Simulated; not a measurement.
# Eu2Ge2S8Li4, PBE: a self-consistent calculation at fixed positions

Program: an electronic-structure code (development build), plane waves with its own PAW datasets. The cell is strained, with displaced atoms. It was generated, and needn't be a real material.

## Input

Lengths are in Å, energies in eV and positions fractional. Keys for the starting density, mixing and convergence are left out.

```yaml
crystal:
  lattice:
    - [-6.965776, -0.020044, 7.73188]
    - [3.451296, -3.398273, 3.847596]
    - [3.431815, 3.339268, 3.813985]
  atoms:
    - { symbol: Eu, position: [0.99694, 0.030859, 0.980878] }
    - { symbol: Eu, position: [0.50547, 0.477819, 0.49708] }
    - { symbol: Ge, position: [0.240588, 0.249713, 0.233197] }
    - { symbol: Ge, position: [0.768457, 0.730362, 0.730924] }
    - { symbol: S, position: [0.442315, 0.428295, 0.05264] }
    - { symbol: S, position: [0.932438, 0.969044, 0.541195] }
    - { symbol: S, position: [0.262287, 0.880165, 0.2636] }
    - { symbol: S, position: [0.752938, 0.354079, 0.761231] }
    - { symbol: S, position: [0.224182, 0.238583, 0.634873] }
    - { symbol: S, position: [0.720222, 0.763248, 0.132397] }
    - { symbol: S, position: [0.068557, 0.465296, 0.066582] }
    - { symbol: S, position: [0.589061, 0.955651, 0.586545] }
    - { symbol: Li, position: [0.128259, 0.625107, 0.621901] }
    - { symbol: Li, position: [0.618363, 0.164805, 0.120583] }
    - { symbol: Li, position: [0.369109, 0.858799, 0.894882] }
    - { symbol: Li, position: [0.860597, 0.366082, 0.390512] }
kpoints:
  mp_grid: { grid: [2, 3, 3], shift: [0.0, 0.0, 0.0] }
magnetization:
  spin_polarized: false
scf:
  occupations: { method: fermi_dirac }
  lower_state_search: "off"
hamiltonian:
  pseudopotentials: { kind: paw }
  xc: pbe
basis:
  ecutwfc: 420
```

## Result

- Free energy: -34162.4266 eV per cell, -2135.1517 eV per atom (its zero depends on the PAW datasets)
- Energy extrapolated to zero smearing: -34161.4705 eV per cell
- Valence electrons: 122
- k-points at the start of the run: 10
- Spin: not polarised

Electrons near each atom are the smooth valence density's integral over a sphere (radii in Å: Eu 1.40, Ge 1.40, S 1.32, Li 1.40). The spheres may overlap, only waves up to 11 Å⁻¹ are summed, and the values aren't ionic charges.

| Atom | Electrons |
|---|---|
| Eu 1 | 14.64 |
| Eu 2 | 14.63 |
| Ge 3 | 13.13 |
| Ge 4 | 13.07 |
| S 5 | 5.31 |
| S 6 | 5.35 |
| S 7 | 5.36 |
| S 8 | 5.35 |
| S 9 | 5.29 |
| S 10 | 5.23 |
| S 11 | 5.36 |
| S 12 | 5.33 |
| Li 13 | 2.66 |
| Li 14 | 2.84 |
| Li 15 | 2.59 |
| Li 16 | 2.74 |

Long-wave Fourier components of the smooth valence density, as its integral over the cell times exp(-iG·r), in electrons:

| h k l | d, Å | Re | Im |
|---|---|---|---|
| 1 0 0 | 10.349 | 1.80 | 1.75 |
| 0 1 0 | 5.657 | -0.41 | -6.42 |
| 0 0 1 | 5.600 | -0.05 | 1.58 |
| 2 0 0 | 5.175 | -3.53 | -2.65 |
| 0 1 1 | 5.121 | -2.08 | -1.60 |
| 1 1 0 | 5.095 | -0.74 | -1.48 |
| 1 0 1 | 5.044 | -4.85 | -0.34 |
| 1 -1 0 | 4.843 | 43.8 | 0.47 |
| 1 0 -1 | 4.815 | 43.2 | -6.86 |
| 1 1 1 | 4.795 | -1.32 | -1.69 |
| 1 -1 -1 | 4.409 | -2.46 | 3.45 |
| 2 1 0 | 3.938 | -3.77 | -2.52 |
| 2 0 1 | 3.910 | -1.13 | 1.48 |
| 2 1 1 | 3.848 | 20.2 | 3.79 |

This state isn't known to be the ground state.
